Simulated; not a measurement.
# ReAg2Cl14Nb2, r2SCAN: a self-consistent calculation at fixed positions

Program: an electronic-structure code (development build), plane waves with its own PAW datasets. The cell is a stack of two films. It was generated, and needn't be a real material.

## Input

Lengths are in Å, energies in eV and positions fractional. Keys for the starting density, mixing and convergence are left out.

```yaml
crystal:
  lattice:
    - [6.648119, 0.02074, -0.011161]
    - [-3.306095, 5.782163, 0.059796]
    - [-0.019862, 0.111376, 11.914637]
  atoms:
    - { symbol: Re, position: [0.949358, 0.634904, 0.221611] }
    - { symbol: Ag, position: [0.317194, 0.330361, 0.13878] }
    - { symbol: Ag, position: [0.63107, 0.970666, 0.312658] }
    - { symbol: Cl, position: [0.936875, 0.332665, 0.118525] }
    - { symbol: Cl, position: [0.284768, 0.916132, 0.111731] }
    - { symbol: Cl, position: [0.718448, 0.70658, 0.111502] }
    - { symbol: Cl, position: [0.040173, 0.960238, 0.332421] }
    - { symbol: Cl, position: [0.66524, 0.377955, 0.334227] }
    - { symbol: Cl, position: [0.239378, 0.600632, 0.336552] }
    - { symbol: Cl, position: [0.076876, 0.800691, 0.640123] }
    - { symbol: Cl, position: [0.866446, 0.388903, 0.796759] }
    - { symbol: Cl, position: [0.61228, 0.365806, 0.547738] }
    - { symbol: Cl, position: [0.842888, 0.820495, 0.886368] }
    - { symbol: Cl, position: [0.356111, 0.827299, 0.8753] }
    - { symbol: Cl, position: [0.119245, 0.361149, 0.564479] }
    - { symbol: Cl, position: [0.603128, 0.835903, 0.624689] }
    - { symbol: Cl, position: [0.356475, 0.343872, 0.80694] }
    - { symbol: Nb, position: [0.705151, 0.603589, 0.720429] }
    - { symbol: Nb, position: [0.270893, 0.608333, 0.716527] }
kpoints:
  mp_grid: { grid: [3, 3, 2], shift: [0.0, 0.5, 0.0] }
magnetization:
  spin_polarized: false
scf:
  occupations: { method: fermi_dirac, width: 0.0309 }
  lower_state_search: "off"
hamiltonian:
  pseudopotentials: { kind: paw }
  xc: r2scan
basis:
  ecutwfc: 500
```

## Result

- Free energy: -50403.6300 eV per cell, -2652.8226 eV per atom (its zero depends on the PAW datasets)
- Energy extrapolated to zero smearing: -50403.6115 eV per cell
- Valence electrons: 177
- k-points at the start of the run: 10
- Spin: not polarised

Electrons near each atom are the smooth valence density's integral over a sphere (radii in Å: Re 1.40, Ag 1.40, Cl 1.28, Nb 1.40). The spheres may overlap, only waves up to 11 Å⁻¹ are summed, and the values aren't ionic charges.

| Atom | Electrons |
|---|---|
| Re 1 | 13.72 |
| Ag 2 | 17.85 |
| Ag 3 | 17.84 |
| Cl 4 | 6.27 |
| Cl 5 | 6.24 |
| Cl 6 | 6.32 |
| Cl 7 | 6.24 |
| Cl 8 | 6.33 |
| Cl 9 | 6.24 |
| Cl 10 | 6.39 |
| Cl 11 | 6.35 |
| Cl 12 | 6.23 |
| Cl 13 | 6.24 |
| Cl 14 | 6.26 |
| Cl 15 | 6.25 |
| Cl 16 | 6.47 |
| Cl 17 | 6.38 |
| Nb 18 | 11.59 |
| Nb 19 | 11.62 |

Long-wave Fourier components of the smooth valence density, as its integral over the cell times exp(-iG·r), in electrons:

| h k l | d, Å | Re | Im |
|---|---|---|---|
| 0 0 1 | 11.913 | 0.00 | -15.3 |
| 0 0 2 | 5.957 | -52.8 | -19.6 |
| 0 1 0 | 5.792 | -24.2 | 18.4 |
| 1 0 0 | 5.782 | -4.43 | 1.14 |
| 1 -1 0 | 5.750 | 3.15 | 0.67 |
| 0 1 1 | 5.247 | -14.6 | -19.9 |
| 1 0 1 | 5.214 | 6.68 | -14.4 |
| 1 -1 -1 | 5.204 | 13.7 | -10.9 |
| 1 0 -1 | 5.188 | 0.03 | -7.63 |
| 0 1 -1 | 5.171 | 10.1 | 13.8 |
| 1 -1 1 | 5.154 | 8.45 | -2.26 |
| 0 1 2 | 4.192 | 5.33 | 6.51 |
| 1 -1 -2 | 4.163 | 12.7 | 17.2 |
| 1 0 2 | 4.162 | -17.3 | -11.2 |

This state isn't known to be the ground state.
